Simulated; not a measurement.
# NbCrP6, a composed functional: a self-consistent calculation at fixed positions

Program: an electronic-structure code (development build), plane waves with its own PAW datasets. The cell is a known structure type with other elements put in, at an estimated volume. It was generated, and needn't be a real material.

## Input

Lengths are in Å, energies in eV and positions fractional. Keys for the starting density, mixing and convergence are left out.

```yaml
crystal:
  lattice:
    - [0.0, 6.271805, 0.0]
    - [6.271805, 0.0, 0.0]
    - [3.135902, 3.135902, -4.784625]
  atoms:
    - { symbol: Nb, position: [0.0, 0.0, 0.0] }
    - { symbol: Cr, position: [0.5, 0.5, 0.0] }
    - { symbol: P, position: [0.244, 0.244, 0.0] }
    - { symbol: P, position: [0.244, 0.756, 0.0] }
    - { symbol: P, position: [0.756, 0.756, 0.0] }
    - { symbol: P, position: [0.756, 0.244, 0.0] }
    - { symbol: P, position: [0.216, 0.216, 0.568] }
    - { symbol: P, position: [0.784, 0.784, 0.432] }
kpoints:
  mp_grid: { grid: [4, 4, 4], shift: [0.0, 0.0, 0.0] }
magnetization:
  spin_polarized: false
scf:
  occupations: { method: tetrahedron }
  lower_state_search: "off"
hamiltonian:
  pseudopotentials: { kind: paw }
  xc: { exchange: { b88: 0.16, rpbe: 0.84 }, correlation: pbesol }
basis:
  ecutwfc: 420
```

## Result

- Free energy: -12514.0064 eV per cell, -1564.2508 eV per atom (its zero depends on the PAW datasets)
- Valence electrons: 57
- k-points at the start of the run: 13
- Spin: not polarised

Electrons near each atom are the smooth valence density's integral over a sphere (radii in Å: Nb 1.40, Cr 1.40, P 1.39). The spheres may overlap, only waves up to 11 Å⁻¹ are summed, and the values aren't ionic charges.

| Atom | Electrons |
|---|---|
| Nb 1 | 13.27 |
| Cr 2 | 13.75 |
| P 3 | 4.61 |
| P 4 | 4.61 |
| P 5 | 4.61 |
| P 6 | 4.61 |
| P 7 | 4.63 |
| P 8 | 4.63 |

Long-wave Fourier components of the smooth valence density, as its integral over the cell times exp(-iG·r), in electrons:

| h k l | d, Å | Re | Im |
|---|---|---|---|
| 0 1 0 | 5.245 | 0.32 | 0.00 |
| 0 1 1 | 5.245 | 0.32 | 0.00 |
| 1 0 0 | 5.245 | 0.32 | 0.00 |
| 1 0 1 | 5.245 | 0.32 | 0.00 |
| 0 0 1 | 4.785 | 28.9 | 0.00 |
| 1 1 1 | 4.435 | 27.2 | 0.00 |
| 1 -1 0 | 4.435 | 27.2 | 0.00 |
| 1 1 0 | 3.252 | 13.8 | 0.00 |
| 1 -1 1 | 3.252 | 13.8 | 0.00 |
| 1 -1 -1 | 3.252 | 13.8 | 0.00 |
| 1 1 2 | 3.252 | 13.8 | 0.00 |
| 0 2 1 | 3.136 | 13.2 | 0.00 |
| 2 0 1 | 3.136 | 13.2 | 0.00 |
| 0 1 -1 | 2.843 | -4.14 | 0.00 |

This state isn't known to be the ground state.
